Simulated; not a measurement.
# LaB6, PBE: a self-consistent calculation at fixed positions

Program: an electronic-structure code (development build), plane waves with its own PAW datasets. The cell is a known structure type with other elements put in, then strained and with its atoms displaced. It was generated, and needn't be a real material.

## Input

Lengths are in Å, energies in eV and positions fractional. Keys for the starting density, mixing and convergence are left out.

```yaml
crystal:
  lattice:
    - [4.16225, 0.01619, -0.027838]
    - [0.01619, 4.162287, -0.021395]
    - [-0.027838, -0.021395, 4.130618]
  atoms:
    - { symbol: La, position: [0.006675, 0.995887, 0.998735] }
    - { symbol: B, position: [0.202831, 0.502895, 0.496219] }
    - { symbol: B, position: [0.498401, 0.203653, 0.503473] }
    - { symbol: B, position: [0.808206, 0.488407, 0.498438] }
    - { symbol: B, position: [0.504866, 0.810575, 0.495088] }
    - { symbol: B, position: [0.500888, 0.50293, 0.20109] }
    - { symbol: B, position: [0.49463, 0.495973, 0.793957] }
kpoints:
  mp_grid: { grid: [4, 4, 4], shift: [0.0, 0.5, 0.5] }
magnetization:
  spin_polarized: false
scf:
  occupations: { method: gaussian, width: 0.0344 }
  lower_state_search: "off"
hamiltonian:
  pseudopotentials: { kind: paw }
  xc: pbe
basis:
  ecutwfc: 420
```

## Result

- Free energy: -7189.3422 eV per cell, -1027.0489 eV per atom (its zero depends on the PAW datasets)
- Energy extrapolated to zero smearing: -7189.3407 eV per cell
- Valence electrons: 29
- k-points at the start of the run: 32
- Spin: not polarised

Electrons near each atom are the smooth valence density's integral over a sphere (radii in Å: La 1.40, B 1.15). The spheres may overlap, only waves up to 11 Å⁻¹ are summed, and the values aren't ionic charges.

| Atom | Electrons |
|---|---|
| La 1 | 8.20 |
| B 2 | 3.63 |
| B 3 | 3.66 |
| B 4 | 3.52 |
| B 5 | 3.50 |
| B 6 | 3.57 |
| B 7 | 3.59 |

Long-wave Fourier components of the smooth valence density, as its integral over the cell times exp(-iG·r), in electrons:

| h k l | d, Å | Re | Im |
|---|---|---|---|
| 0 1 0 | 4.162 | -0.63 | -0.03 |
| 1 0 0 | 4.162 | -0.66 | -0.33 |
| 0 0 1 | 4.130 | -0.79 | -0.02 |
| 1 1 0 | 2.954 | 4.87 | 0.07 |
| 1 0 -1 | 2.951 | 4.89 | -0.18 |
| 0 1 -1 | 2.947 | 4.75 | 0.18 |
| 1 -1 0 | 2.932 | 4.66 | -0.20 |
| 0 1 1 | 2.917 | 4.91 | 0.29 |
| 1 0 1 | 2.912 | 4.83 | -0.15 |
| 1 1 -1 | 2.422 | 4.56 | -0.15 |
| 1 -1 -1 | 2.393 | 4.31 | -0.22 |
| 1 -1 1 | 2.388 | 4.42 | -0.13 |
| 1 1 1 | 2.384 | 4.12 | -0.06 |
| 0 2 0 | 2.081 | 3.21 | 0.26 |

This state isn't known to be the ground state.
